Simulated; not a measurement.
# Sb2Ag2Br2O2, r2SCAN: a self-consistent calculation at fixed positions

Program: an electronic-structure code (development build), plane waves with its own PAW datasets. The cell is a known structure type with other elements put in, at an estimated volume. It was generated, and needn't be a real material.

## Input

Lengths are in Å, energies in eV and positions fractional. Keys for the starting density, mixing and convergence are left out.

```yaml
crystal:
  lattice:
    - [3.936304, 0.0, 0.0]
    - [0.0, 3.936304, 0.0]
    - [0.0, 0.0, 10.945715]
  atoms:
    - { symbol: Sb, position: [0.25, 0.25, 0.8912] }
    - { symbol: Sb, position: [0.75, 0.75, 0.1088] }
    - { symbol: Ag, position: [0.25, 0.25, 0.3447] }
    - { symbol: Ag, position: [0.75, 0.75, 0.6553] }
    - { symbol: Br, position: [0.25, 0.25, 0.596] }
    - { symbol: Br, position: [0.75, 0.75, 0.404] }
    - { symbol: O, position: [0.75, 0.25, 0.0] }
    - { symbol: O, position: [0.25, 0.75, 0.0] }
kpoints:
  mp_grid: { grid: [5, 5, 2], shift: [0.0, 0.0, 0.0] }
magnetization:
  spin_polarized: false
scf:
  occupations: { method: cold, width: 0.0158 }
  lower_state_search: "off"
hamiltonian:
  pseudopotentials: { kind: paw }
  xc: r2scan
basis:
  ecutwfc: 500
```

## Result

- Free energy: -34926.4314 eV per cell, -4365.8039 eV per atom (its zero depends on the PAW datasets)
- Energy extrapolated to zero smearing: -34926.4312 eV per cell
- Valence electrons: 94
- k-points at the start of the run: 12
- Spin: not polarised

Electrons near each atom are the smooth valence density's integral over a sphere (radii in Å: Sb 1.40, Ag 1.40, Br 1.40, O 0.95). The spheres may overlap, only waves up to 11 Å⁻¹ are summed, and the values aren't ionic charges.

| Atom | Electrons |
|---|---|
| Sb 1 | 12.83 |
| Sb 2 | 12.83 |
| Ag 3 | 17.90 |
| Ag 4 | 17.90 |
| Br 5 | 6.15 |
| Br 6 | 6.15 |
| O 7 | 5.63 |
| O 8 | 5.63 |

Long-wave Fourier components of the smooth valence density, as its integral over the cell times exp(-iG·r), in electrons:

| h k l | d, Å | Re | Im |
|---|---|---|---|
| 0 0 1 | 10.946 | 2.38 | 0.00 |
| 0 0 2 | 5.473 | 7.37 | 0.00 |
| 0 1 1 | 3.704 | -6.44 | 0.00 |
| 0 1 -1 | 3.704 | 6.44 | 0.00 |
| 1 0 1 | 3.704 | -6.44 | 0.00 |
| 1 0 -1 | 3.704 | 6.44 | 0.00 |
| 0 0 3 | 3.649 | 30.1 | 0.00 |
| 0 1 2 | 3.196 | 36.6 | 0.00 |
| 0 1 -2 | 3.196 | -36.6 | 0.00 |
| 1 0 2 | 3.196 | 36.6 | 0.00 |
| 1 0 -2 | 3.196 | -36.6 | 0.00 |
| 1 1 0 | 2.783 | -36.8 | 0.00 |
| 1 -1 0 | 2.783 | 36.8 | 0.00 |
| 0 0 4 | 2.736 | -27.3 | 0.00 |

This state isn't known to be the ground state.
